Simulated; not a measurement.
# CsNbO3, r2SCAN with spin-orbit coupling: a self-consistent calculation at fixed positions

Program: an electronic-structure code (development build), plane waves with its own PAW datasets. The cell is a known structure type with other elements put in, at an estimated volume. It was generated, and needn't be a real material.

## Input

Lengths are in Å, energies in eV and positions fractional. Keys for the starting density, mixing and convergence are left out.

```yaml
crystal:
  lattice:
    - [4.073744, 0.0, 0.0]
    - [0.0, 4.073744, 0.0]
    - [0.0, 0.0, 4.385173]
  atoms:
    - { symbol: Cs, position: [0.0, 0.0, 0.0] }
    - { symbol: Nb, position: [0.5, 0.5, 0.5251], spin: 1, spin_axis: [0.0, 0.0, 1.0] }
    - { symbol: O, position: [0.5, 0.5, 0.9509] }
    - { symbol: O, position: [0.5, 0.0, 0.4742] }
    - { symbol: O, position: [0.0, 0.5, 0.4742] }
kpoints:
  mp_grid: { grid: [5, 5, 4], shift: [0.5, 0.5, 0.0] }
magnetization:
  noncollinear: true
  spin_orbit: true
scf:
  occupations: { method: fermi_dirac, width: 0.0123 }
hamiltonian:
  pseudopotentials: { kind: paw_fr }
  xc: r2scan
basis:
  ecutwfc: 500
```

## Result

- Free energy: -11941.8617 eV per cell, -2388.3723 eV per atom (its zero depends on the PAW datasets)
- Energy extrapolated to zero smearing: -11941.8617 eV per cell
- Valence electrons: 40
- k-points at the start of the run: 19
- Spin: spinor wavefunctions, with every site's spin moment under 0.01 μB

Electrons near each atom are the smooth valence density's integral over a sphere (radii in Å: Cs 1.40, Nb 1.40, O 0.95). The spheres may overlap, only waves up to 11 Å⁻¹ are summed, and the values aren't ionic charges.

| Atom | Electrons |
|---|---|
| Cs 1 | 6.82 |
| Nb 2 | 11.65 |
| O 3 | 5.72 |
| O 4 | 5.73 |
| O 5 | 5.73 |

Long-wave Fourier components of the smooth valence density, as the integral over the cell of the density times exp(-iG·r), in electrons:

| h k l | d, Å | Re | Im |
|---|---|---|---|
| 0 0 1 | 4.385 | -9.06 | 1.37 |
| 0 1 0 | 4.074 | -8.84 | 0.00 |
| 1 0 0 | 4.074 | -8.84 | 0.00 |
| 0 1 1 | 2.985 | 5.12 | -2.46 |
| 0 1 -1 | 2.985 | 5.12 | 2.46 |
| 1 0 1 | 2.985 | 5.12 | -2.46 |
| 1 0 -1 | 2.985 | 5.12 | 2.46 |
| 1 1 0 | 2.881 | 4.59 | 0.00 |
| 1 -1 0 | 2.881 | 4.59 | 0.00 |
| 1 1 1 | 2.408 | 7.74 | 3.22 |
| 1 1 -1 | 2.408 | 7.74 | -3.22 |
| 1 -1 1 | 2.408 | 7.74 | 3.22 |
| 1 -1 -1 | 2.408 | 7.74 | -3.22 |
| 0 0 2 | 2.193 | 14.5 | 2.87 |

This state isn't known to be the ground state.
